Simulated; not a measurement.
# RhBr4N, PBEsol with spin-orbit coupling: a self-consistent calculation at fixed positions

Program: an electronic-structure code (development build), plane waves with its own PAW datasets. The cell is a known structure type with other elements put in, at an estimated volume, with no exact symmetry. It was generated, and needn't be a real material.

## Input

Lengths are in Å, energies in eV and positions fractional. Keys for the starting density, mixing and convergence are left out.

```yaml
crystal:
  lattice:
    - [8.569982, 0.0, 0.0]
    - [0.017952, 8.573067, 0.0]
    - [-0.012465, -0.006574, 4.200078]
  atoms:
    - { symbol: Rh, position: [0.0, 0.0, 0.0], spin: 1, spin_axis: [-0.00297, -0.00157, 0.99999] }
    - { symbol: Br, position: [0.075, 0.268, 0.07] }
    - { symbol: Br, position: [0.741, 0.071, 0.062] }
    - { symbol: Br, position: [0.266, 0.938, 0.061] }
    - { symbol: "N", position: [0.013, 0.003, 0.611] }
    - { symbol: Br, position: [0.934, 0.74, 0.06] }
kpoints:
  mp_grid: { grid: [2, 2, 4], shift: [0.0, 0.0, 0.0] }
magnetization:
  noncollinear: true
  spin_orbit: true
scf:
  occupations: { method: fermi_dirac, width: 0.0125 }
hamiltonian:
  pseudopotentials: { kind: paw_fr }
  xc: pbesol
basis:
  ecutwfc: 420
```

## Result

- Free energy: -17663.7360 eV per cell, -2943.9560 eV per atom (its zero depends on the PAW datasets)
- Energy extrapolated to zero smearing: -17663.7360 eV per cell
- Valence electrons: 50
- k-points at the start of the run: 16
- Spin: spinor wavefunctions, with every site's spin moment under 0.01 μB

Electrons near each atom are the smooth valence density's integral over a sphere (radii in Å: Rh 1.40, Br 1.40, N 1.02). The spheres may overlap, only waves up to 11 Å⁻¹ are summed, and the values aren't ionic charges.

| Atom | Electrons |
|---|---|
| Rh 1 | 17.20 |
| Br 2 | 6.02 |
| Br 3 | 6.08 |
| Br 4 | 6.06 |
| N 5 | 4.81 |
| Br 6 | 6.08 |

Long-wave Fourier components of the smooth valence density, as its integral over the cell times exp(-iG·r), in electrons:

| h k l | d, Å | Re | Im |
|---|---|---|---|
| 0 1 0 | 8.573 | 30.8 | -0.39 |
| 1 0 0 | 8.570 | 30.8 | -0.70 |
| 1 1 0 | 6.067 | 17.3 | -0.36 |
| 1 -1 0 | 6.055 | 17.8 | -0.32 |
| 0 2 0 | 4.287 | 14.0 | -0.02 |
| 2 0 0 | 4.285 | 13.5 | -0.56 |
| 0 0 1 | 4.200 | 26.2 | -4.24 |
| 1 2 0 | 3.837 | 14.8 | -0.34 |
| 2 1 0 | 3.836 | 1.71 | 0.41 |
| 1 -2 0 | 3.830 | 2.04 | -0.56 |
| 2 -1 0 | 3.830 | 14.7 | -0.59 |
| 1 0 -1 | 3.776 | 15.4 | 0.27 |
| 0 1 -1 | 3.774 | 15.8 | 0.00 |
| 0 1 1 | 3.769 | 15.2 | -0.01 |

This state isn't known to be the ground state.
